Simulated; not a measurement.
# Ba2Y2Ag2Te6, a composed functional: a self-consistent calculation at fixed positions

Program: an electronic-structure code (development build), plane waves with its own PAW datasets. The cell matches entry 1509226 of the Crystallography Open Database, at 0.975 times its volume per atom.

## Input

Lengths are in Å, energies in eV and positions fractional. Keys for the starting density, mixing and convergence are left out.

```yaml
crystal:
  lattice:
    - [4.439108, 0.0, 0.0]
    - [2.219554, -7.364639, 0.0]
    - [0.0, 0.0, -11.239304]
  atoms:
    - { symbol: Ba, position: [0.75483, 0.49034, 0.75] }
    - { symbol: Ba, position: [0.24517, 0.50966, 0.25] }
    - { symbol: "Y", position: [0.0, 0.0, 0.0] }
    - { symbol: "Y", position: [0.0, 0.0, 0.5] }
    - { symbol: Ag, position: [0.46833, 0.06334, 0.75] }
    - { symbol: Ag, position: [0.53167, 0.93666, 0.25] }
    - { symbol: Te, position: [0.36053, 0.27894, 0.94967] }
    - { symbol: Te, position: [0.63947, 0.72106, 0.44967] }
    - { symbol: Te, position: [0.63947, 0.72106, 0.05033] }
    - { symbol: Te, position: [0.36053, 0.27894, 0.55033] }
    - { symbol: Te, position: [0.07954, 0.84092, 0.75] }
    - { symbol: Te, position: [0.92046, 0.15908, 0.25] }
kpoints:
  mp_grid: { grid: [4, 3, 2], shift: [0.0, 0.0, 0.5] }
magnetization:
  spin_polarized: false
scf:
  occupations: { method: methfessel_paxton, width: 0.1246 }
  lower_state_search: "off"
hamiltonian:
  pseudopotentials: { kind: paw }
  xc: { exchange: r2scan, correlation: pbe }
basis:
  ecutwfc: 500
```

## Result

- Free energy: -76838.3932 eV per cell, -6403.1994 eV per atom (its zero depends on the PAW datasets)
- Energy extrapolated to zero smearing: -76838.3932 eV per cell
- Valence electrons: 176
- k-points at the start of the run: 7
- Spin: not polarised

Electrons near each atom are the smooth valence density's integral over a sphere (radii in Å: Ba 1.40, Y 1.40, Ag 1.40, Te 1.40). The spheres may overlap, only waves up to 11 Å⁻¹ are summed, and the values aren't ionic charges.

| Atom | Electrons |
|---|---|
| Ba 1 | 7.35 |
| Ba 2 | 7.35 |
| Y 3 | 8.74 |
| Y 4 | 8.74 |
| Ag 5 | 18.15 |
| Ag 6 | 18.15 |
| Te 7 | 14.26 |
| Te 8 | 14.26 |
| Te 9 | 14.26 |
| Te 10 | 14.26 |
| Te 11 | 14.32 |
| Te 12 | 14.32 |

Long-wave Fourier components of the smooth valence density, as its integral over the cell times exp(-iG·r), in electrons:

| h k l | d, Å | Re | Im |
|---|---|---|---|
| 0 1 0 | 7.365 | 40.3 | 0.00 |
| 0 1 1 | 6.160 | 7.74 | 0.00 |
| 0 1 -1 | 6.160 | -7.74 | 0.00 |
| 0 0 2 | 5.620 | -13.7 | 0.00 |
| 0 1 2 | 4.468 | -23.1 | 0.00 |
| 0 1 -2 | 4.468 | -23.1 | 0.00 |
| 1 0 0 | 4.250 | -25.2 | 0.00 |
| 1 1 0 | 4.250 | -25.2 | 0.00 |
| 1 0 1 | 3.975 | 18.0 | 0.00 |
| 1 0 -1 | 3.975 | -18.0 | 0.00 |
| 1 1 1 | 3.975 | -18.0 | 0.00 |
| 1 1 -1 | 3.975 | 18.0 | 0.00 |
| 0 2 0 | 3.682 | -8.68 | 0.00 |
| 0 2 1 | 3.499 | -5.34 | 0.00 |

This state isn't known to be the ground state.
